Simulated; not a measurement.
# H6Cs2Be2, PBE: a self-consistent calculation at fixed positions

Program: an electronic-structure code (development build), plane waves with its own PAW datasets. The cell is strained, with displaced atoms. It was generated, and needn't be a real material.

## Input

Lengths are in Å, energies in eV and positions fractional. Keys for the starting density, mixing and convergence are left out.

```yaml
crystal:
  lattice:
    - [5.103243, -0.033564, -0.034366]
    - [-0.039088, 5.85527, 0.018162]
    - [-2.473688, 0.038771, 7.665934]
  atoms:
    - { symbol: H, position: [0.867122, 0.230247, 0.620074] }
    - { symbol: H, position: [0.099187, 0.755371, 0.36455] }
    - { symbol: Cs, position: [0.14566, 0.759229, 0.763755] }
    - { symbol: Cs, position: [0.8102, 0.258278, 0.222423] }
    - { symbol: H, position: [0.698286, 0.448677, 0.808019] }
    - { symbol: H, position: [0.320775, 0.940527, 0.17511] }
    - { symbol: H, position: [0.290603, 0.545291, 0.15164] }
    - { symbol: H, position: [0.691623, 0.058727, 0.837482] }
    - { symbol: Be, position: [0.780053, 0.259516, 0.769974] }
    - { symbol: Be, position: [0.220202, 0.745292, 0.220778] }
kpoints:
  mp_grid: { grid: [4, 3, 3], shift: [0.5, 0.5, 0.0] }
magnetization:
  spin_polarized: false
scf:
  occupations: { method: fermi_dirac }
  lower_state_search: "off"
hamiltonian:
  pseudopotentials: { kind: paw }
  xc: pbe
basis:
  ecutwfc: 420
```

## Result

- Free energy: -11623.0821 eV per cell, -1162.3082 eV per atom (its zero depends on the PAW datasets)
- Energy extrapolated to zero smearing: -11623.0821 eV per cell
- Valence electrons: 28
- k-points at the start of the run: 18
- Spin: not polarised

Electrons near each atom are the smooth valence density's integral over a sphere (radii in Å: H 0.66, Cs 1.40, Be 1.31). The spheres may overlap, only waves up to 11 Å⁻¹ are summed, and the values aren't ionic charges.

| Atom | Electrons |
|---|---|
| H 1 | 0.69 |
| H 2 | 0.67 |
| Cs 3 | 6.68 |
| Cs 4 | 6.68 |
| H 5 | 0.76 |
| H 6 | 0.72 |
| H 7 | 0.70 |
| H 8 | 0.69 |
| Be 9 | 2.39 |
| Be 10 | 2.25 |

Long-wave Fourier components of the smooth valence density, as its integral over the cell times exp(-iG·r), in electrons:

| h k l | d, Å | Re | Im |
|---|---|---|---|
| 0 0 1 | 7.649 | 2.92 | 0.11 |
| 0 1 0 | 5.855 | 0.05 | -0.04 |
| 1 0 0 | 4.846 | 6.08 | 0.96 |
| 1 0 -1 | 4.836 | -4.04 | -1.04 |
| 0 1 1 | 4.663 | -6.16 | 0.17 |
| 0 1 -1 | 4.636 | 5.88 | -0.77 |
| 0 0 2 | 3.825 | -12.4 | -1.06 |
| 1 -1 -1 | 3.755 | -4.55 | -0.59 |
| 1 -1 0 | 3.753 | -11.6 | -1.51 |
| 1 1 0 | 3.713 | 11.4 | 0.84 |
| 1 1 -1 | 3.702 | 3.95 | 0.04 |
| 1 0 1 | 3.613 | 0.39 | 0.91 |
| 1 0 -2 | 3.601 | -3.33 | -0.63 |
| 0 1 2 | 3.211 | -2.07 | 0.10 |

This state isn't known to be the ground state.
